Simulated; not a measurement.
# Pd4Se8, PBE: a self-consistent calculation at fixed positions

Program: an electronic-structure code (development build), plane waves with its own PAW datasets. The cell is a known structure type with other elements put in, then strained and with its atoms displaced. It was generated, and needn't be a real material.

## Input

Lengths are in Å, energies in eV and positions fractional. Keys for the starting density, mixing and convergence are left out.

```yaml
crystal:
  lattice:
    - [6.129573, -0.034142, 0.022419]
    - [-0.034142, 5.938953, 0.064873]
    - [0.022419, 0.064873, 6.017573]
  atoms:
    - { symbol: Pd, position: [0.009219, 0.022513, 0.003594] }
    - { symbol: Pd, position: [0.521812, 0.002748, 0.500949] }
    - { symbol: Pd, position: [0.524675, 0.47995, 0.006005] }
    - { symbol: Pd, position: [0.990617, 0.506845, 0.481822] }
    - { symbol: Se, position: [0.375136, 0.373311, 0.394603] }
    - { symbol: Se, position: [0.119845, 0.628118, 0.906344] }
    - { symbol: Se, position: [0.903625, 0.118907, 0.613827] }
    - { symbol: Se, position: [0.57029, 0.845878, 0.091026] }
    - { symbol: Se, position: [0.586601, 0.609681, 0.608483] }
    - { symbol: Se, position: [0.838052, 0.338047, 0.188809] }
    - { symbol: Se, position: [0.080493, 0.871108, 0.398151] }
    - { symbol: Se, position: [0.357968, 0.126484, 0.874966] }
kpoints:
  mp_grid: { grid: [3, 3, 3], shift: [0.5, 0.5, 0.0] }
magnetization:
  spin_polarized: false
scf:
  occupations: { method: fermi_dirac }
  lower_state_search: "off"
hamiltonian:
  pseudopotentials: { kind: paw }
  xc: pbe
basis:
  ecutwfc: 420
```

## Result

- Free energy: -71643.7653 eV per cell, -5970.3138 eV per atom (its zero depends on the PAW datasets)
- Energy extrapolated to zero smearing: -71643.6513 eV per cell
- Valence electrons: 200
- k-points at the start of the run: 14
- Spin: not polarised

Electrons near each atom are the smooth valence density's integral over a sphere (radii in Å: Pd 1.40, Se 1.40). The spheres may overlap, only waves up to 11 Å⁻¹ are summed, and the values aren't ionic charges.

| Atom | Electrons |
|---|---|
| Pd 1 | 17.55 |
| Pd 2 | 17.43 |
| Pd 3 | 17.70 |
| Pd 4 | 17.73 |
| Se 5 | 15.17 |
| Se 6 | 14.91 |
| Se 7 | 15.26 |
| Se 8 | 15.16 |
| Se 9 | 15.16 |
| Se 10 | 15.32 |
| Se 11 | 15.29 |
| Se 12 | 15.20 |

Long-wave Fourier components of the smooth valence density, as the integral over the cell of the density times exp(-iG·r), in electrons:

| h k l | d, Å | Re | Im |
|---|---|---|---|
| 1 0 0 | 6.129 | -1.74 | 0.55 |
| 0 0 1 | 6.016 | -5.09 | -4.58 |
| 0 1 0 | 5.938 | 0.01 | -4.54 |
| 1 0 1 | 4.310 | 0.80 | -8.76 |
| 1 -1 0 | 4.289 | 4.77 | -1.44 |
| 1 0 -1 | 4.277 | -13.2 | -2.54 |
| 0 1 1 | 4.273 | 0.28 | 7.74 |
| 1 1 0 | 4.240 | 10.7 | -4.85 |
| 0 1 -1 | 4.181 | 5.52 | -3.87 |
| 1 -1 -1 | 3.510 | 14.2 | -9.47 |
| 1 1 1 | 3.501 | 14.0 | -10.5 |
| 1 -1 1 | 3.475 | 12.4 | 4.54 |
| 1 1 -1 | 3.433 | 16.4 | -3.18 |
| 2 0 0 | 3.065 | 61.2 | -3.51 |

This state isn't known to be the ground state.
